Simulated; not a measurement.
# F5LiCrKCo, r2SCAN +U: a self-consistent calculation at fixed positions

Program: an electronic-structure code (development build), plane waves with its own PAW datasets. The cell is a stack of two films. It was generated, and needn't be a real material.

## Input

Lengths are in Å, energies in eV and positions fractional. Keys for the starting density, mixing and convergence are left out.

```yaml
crystal:
  lattice:
    - [3.414368, -0.000513, 0.005928]
    - [-0.729304, 3.218736, -0.004955]
    - [0.01669, -0.011018, 9.601312]
  atoms:
    - { symbol: F, position: [0.016657, 0.701672, 0.195358] }
    - { symbol: F, position: [0.676502, 0.015803, 0.046973] }
    - { symbol: Li, position: [0.668657, 0.022463, 0.282024] }
    - { symbol: Cr, position: [0.33026, 0.358823, 0.122371], spin: 3.0 }
    - { symbol: K, position: [0.367195, 0.5825, 0.817525] }
    - { symbol: F, position: [0.858229, 0.101632, 0.816612] }
    - { symbol: F, position: [0.370896, 0.07591, 0.530401] }
    - { symbol: F, position: [0.860269, 0.585197, 0.529925] }
    - { symbol: Co, position: [0.872735, 0.079572, 0.531678], spin: -3.0 }
kpoints:
  mp_grid: { grid: [5, 6, 2], shift: [0.5, 0.0, 0.0] }
magnetization:
  spin_polarized: true
scf:
  occupations: { method: fermi_dirac }
hamiltonian:
  pseudopotentials: { kind: paw }
  xc: r2scan
  hubbard:
    projectors: all-electron-ortho-atomic
    sites: [{ species: Co, l: d, u_eff: 6.11 }]
basis:
  ecutwfc: 500
```

## Result

- Free energy: -14308.1128 eV per cell, -1589.7903 eV per atom (its zero depends on the PAW datasets)
- Energy extrapolated to zero smearing: -14308.0931 eV per cell
- Valence electrons: 78
- k-points at the start of the run: 32
- Spin: collinear
- Total spin moment of the cell: about 3.6 μB

Electrons near each atom are the smooth valence density's integral over a sphere (radii in Å: F 0.96, Li 1.40, Cr 1.40, K 1.40, Co 1.39). The spheres may overlap, only waves up to 11 Å⁻¹ are summed, and the values aren't ionic charges. The spin moments are the program's own, from other spheres that don't overlap.

| Atom | Electrons | Spin moment, μB |
|---|---|---|
| F 1 | 6.81 | 0.08 |
| F 2 | 6.78 | 0.06 |
| Li 3 | 3.00 | 0.04 |
| Cr 4 | 13.57 | 3.13 |
| K 5 | 8.19 | 0.00 |
| F 6 | 6.82 | 0.00 |
| F 7 | 6.98 | 0.04 |
| F 8 | 7.06 | -0.01 |
| Co 9 | 19.59 | -0.97 |

Eigenvalues of the Hubbard occupation matrices (spin up; spin down):

- Co 9 3d: 0.04 0.15 0.92 1.00 1.00; 0.38 0.92 1.00 1.00 1.00

Long-wave Fourier components of the smooth valence density, as its integral over the cell times exp(-iG·r), in electrons:

| h k l | d, Å | Re | Im |
|---|---|---|---|
| 0 0 1 | 9.601 | -5.32 | -0.61 |
| 0 0 2 | 4.801 | 15.1 | -18.8 |
| 1 0 0 | 3.330 | 6.12 | 7.58 |
| 0 1 0 | 3.219 | 11.2 | -9.80 |
| 0 0 3 | 3.200 | -37.8 | 2.73 |
| 1 0 1 | 3.149 | -17.9 | -9.36 |
| 1 0 -1 | 3.143 | -6.41 | -12.2 |
| 0 1 -1 | 3.054 | -12.3 | -3.32 |
| 0 1 1 | 3.050 | -9.71 | 6.02 |
| 1 0 2 | 2.740 | -1.31 | 9.39 |
| 1 0 -2 | 2.732 | 5.18 | 11.2 |
| 0 1 -2 | 2.676 | 18.6 | -8.93 |
| 0 1 2 | 2.671 | 7.85 | -8.14 |
| 1 -1 0 | 2.622 | 4.92 | 13.4 |

This state isn't known to be the ground state.
